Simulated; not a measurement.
# PrSi2Os2, PBE: a self-consistent calculation at fixed positions

Program: an electronic-structure code (development build), plane waves with its own PAW datasets. The cell is strained, with displaced atoms. It was generated, and needn't be a real material.

## Input

Lengths are in Å, energies in eV and positions fractional. Keys for the starting density, mixing and convergence are left out.

```yaml
crystal:
  lattice:
    - [0.022548, 4.240625, 0.076253]
    - [4.204609, 0.022548, 0.034312]
    - [2.072823, 2.041013, -4.798949]
  atoms:
    - { symbol: Pr, position: [0.004584, 0.018112, 0.997115] }
    - { symbol: Si, position: [0.329143, 0.382532, 0.311012] }
    - { symbol: Si, position: [0.64577, 0.650626, 0.711754] }
    - { symbol: Os, position: [0.715672, 0.21118, 0.501484] }
    - { symbol: Os, position: [0.29748, 0.775527, 0.485333] }
kpoints:
  mp_grid: { grid: [5, 5, 4], shift: [0.0, 0.0, 0.0] }
magnetization:
  spin_polarized: false
scf:
  occupations: { method: fermi_dirac }
  lower_state_search: "off"
hamiltonian:
  pseudopotentials: { kind: paw }
  xc: pbe
basis:
  ecutwfc: 420
```

## Result

- Free energy: -30976.4080 eV per cell, -6195.2816 eV per atom (its zero depends on the PAW datasets)
- Energy extrapolated to zero smearing: -30976.2040 eV per cell
- Valence electrons: 53
- k-points at the start of the run: 51
- Spin: not polarised

Electrons near each atom are the smooth valence density's integral over a sphere (radii in Å: Pr 1.40, Si 1.40, Os 1.40). The spheres may overlap, only waves up to 11 Å⁻¹ are summed, and the values aren't ionic charges.

| Atom | Electrons |
|---|---|
| Pr 1 | 10.43 |
| Si 2 | 4.43 |
| Si 3 | 4.29 |
| Os 4 | 15.37 |
| Os 5 | 15.40 |

Long-wave Fourier components of the smooth valence density, as the integral over the cell of the density times exp(-iG·r), in electrons:

| h k l | d, Å | Re | Im |
|---|---|---|---|
| 0 0 1 | 4.851 | -17.9 | -0.79 |
| 1 0 0 | 3.937 | -0.28 | -0.15 |
| 0 1 0 | 3.881 | 9.60 | -0.40 |
| 0 1 1 | 3.835 | 2.24 | -0.68 |
| 1 0 1 | 3.833 | 9.79 | -0.09 |
| 1 1 1 | 3.000 | -9.06 | -1.67 |
| 1 -1 0 | 2.970 | -10.5 | 2.44 |
| 1 0 -1 | 2.618 | 10.6 | -0.39 |
| 1 1 0 | 2.595 | 17.8 | -0.56 |
| 0 1 -1 | 2.584 | 1.70 | -0.66 |
| 1 -1 -1 | 2.549 | 18.5 | -1.77 |
| 0 1 2 | 2.543 | 6.88 | -0.45 |
| 1 0 2 | 2.527 | 2.98 | -0.13 |
| 1 -1 1 | 2.517 | 18.6 | -0.28 |

This state isn't known to be the ground state. Spin polarisation was switched off, and a magnetic state may lie much lower.
